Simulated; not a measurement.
# Ag16Ca16, RPBE: a self-consistent calculation at fixed positions

Program: an electronic-structure code (development build), plane waves with its own PAW datasets. The cell is strained, with displaced atoms. It was generated, and needn't be a real material.

## Input

Lengths are in Å, energies in eV and positions fractional. Keys for the starting density, mixing and convergence are left out.

```yaml
crystal:
  lattice:
    - [8.217439, -0.002235, 0.011793]
    - [4.111863, -11.532536, -0.010841]
    - [-0.013441, -0.013559, -9.426853]
  atoms:
    - { symbol: Ag, position: [0.203716, 0.084262, 0.489165] }
    - { symbol: Ag, position: [0.190276, 0.082877, 0.012905] }
    - { symbol: Ag, position: [0.198992, 0.575353, 0.003856] }
    - { symbol: Ag, position: [0.216508, 0.571102, 0.490977] }
    - { symbol: Ag, position: [0.713566, 0.064636, 0.498709] }
    - { symbol: Ag, position: [0.725194, 0.083471, 0.011633] }
    - { symbol: Ag, position: [0.723668, 0.575167, 0.995815] }
    - { symbol: Ag, position: [0.735465, 0.574193, 0.499473] }
    - { symbol: Ag, position: [0.268391, 0.415072, 0.7356] }
    - { symbol: Ag, position: [0.280691, 0.397044, 0.244013] }
    - { symbol: Ag, position: [0.27255, 0.921928, 0.258476] }
    - { symbol: Ag, position: [0.297898, 0.92962, 0.726876] }
    - { symbol: Ag, position: [0.792044, 0.42201, 0.760777] }
    - { symbol: Ag, position: [0.802751, 0.417807, 0.222817] }
    - { symbol: Ag, position: [0.778145, 0.925097, 0.261256] }
    - { symbol: Ag, position: [0.797098, 0.917823, 0.730803] }
    - { symbol: Ca, position: [0.073458, 0.339359, 0.520317] }
    - { symbol: Ca, position: [0.077912, 0.325337, 0.99994] }
    - { symbol: Ca, position: [0.091113, 0.826058, 0.011554] }
    - { symbol: Ca, position: [0.118313, 0.830722, 0.50198] }
    - { symbol: Ca, position: [0.584063, 0.337906, 0.500912] }
    - { symbol: Ca, position: [0.565247, 0.359573, 0.002999] }
    - { symbol: Ca, position: [0.584171, 0.847911, 0.001754] }
    - { symbol: Ca, position: [0.556414, 0.846163, 0.486508] }
    - { symbol: Ca, position: [0.386618, 0.172001, 0.280962] }
    - { symbol: Ca, position: [0.423587, 0.161841, 0.76081] }
    - { symbol: Ca, position: [0.440295, 0.664767, 0.753964] }
    - { symbol: Ca, position: [0.419654, 0.672503, 0.269409] }
    - { symbol: Ca, position: [0.945872, 0.154207, 0.251562] }
    - { symbol: Ca, position: [0.910662, 0.152224, 0.752201] }
    - { symbol: Ca, position: [0.921376, 0.666341, 0.745221] }
    - { symbol: Ca, position: [0.885557, 0.670047, 0.233786] }
kpoints:
  mp_grid: { grid: [3, 2, 2], shift: [0.5, 0.0, 0.5] }
magnetization:
  spin_polarized: false
scf:
  occupations: { method: fermi_dirac }
  lower_state_search: "off"
hamiltonian:
  pseudopotentials: { kind: paw }
  xc: rpbe
basis:
  ecutwfc: 420
```

## Result

- Free energy: -150723.1676 eV per cell, -4710.0990 eV per atom (its zero depends on the PAW datasets)
- Energy extrapolated to zero smearing: -150722.8092 eV per cell
- Valence electrons: 464
- k-points at the start of the run: 6
- Spin: not polarised

Electrons near each atom are the smooth valence density's integral over a sphere (radii in Å: Ag 1.40, Ca 1.40). The spheres may overlap, only waves up to 11 Å⁻¹ are summed, and the values aren't ionic charges.

| Atom | Electrons |
|---|---|
| Ag 1 | 18.10 |
| Ag 2 | 18.05 |
| Ag 3 | 18.01 |
| Ag 4 | 18.01 |
| Ag 5 | 18.05 |
| Ag 6 | 17.98 |
| Ag 7 | 18.07 |
| Ag 8 | 18.01 |
| Ag 9 | 18.04 |
| Ag 10 | 18.06 |
| Ag 11 | 18.10 |
| Ag 12 | 18.04 |
| Ag 13 | 18.04 |
| Ag 14 | 18.04 |
| Ag 15 | 18.04 |
| Ag 16 | 18.03 |
| Ca 17 | 8.42 |
| Ca 18 | 8.43 |
| Ca 19 | 8.37 |
| Ca 20 | 8.41 |
| Ca 21 | 8.33 |
| Ca 22 | 8.36 |
| Ca 23 | 8.35 |
| Ca 24 | 8.41 |
| Ca 25 | 8.47 |
| Ca 26 | 8.36 |
| Ca 27 | 8.35 |
| Ca 28 | 8.40 |
| Ca 29 | 8.42 |
| Ca 30 | 8.36 |
| Ca 31 | 8.37 |
| Ca 32 | 8.39 |

Long-wave Fourier components of the smooth valence density, as the integral over the cell of the density times exp(-iG·r), in electrons:

| h k l | d, Å | Re | Im |
|---|---|---|---|
| 0 1 0 | 11.531 | 2.53 | -4.75 |
| 0 0 1 | 9.427 | -5.04 | -5.47 |
| 1 1 0 | 7.742 | -10.9 | -8.55 |
| 1 0 0 | 7.739 | 12.9 | -2.01 |
| 0 1 1 | 7.309 | -11.8 | -10.4 |
| 0 1 -1 | 7.288 | -9.07 | 0.58 |
| 1 0 -1 | 5.992 | 12.7 | 10.3 |
| 1 1 -1 | 5.988 | 6.94 | -3.09 |
| 1 1 1 | 5.978 | 1.60 | -3.71 |
| 1 0 1 | 5.971 | 1.92 | 7.49 |
| 0 2 0 | 5.766 | 87.6 | 5.45 |
| 1 2 0 | 5.615 | 9.49 | 3.56 |
| 1 -1 0 | 5.612 | 3.86 | 2.60 |
| 0 2 1 | 4.925 | -4.95 | -1.00 |

This state isn't known to be the ground state.
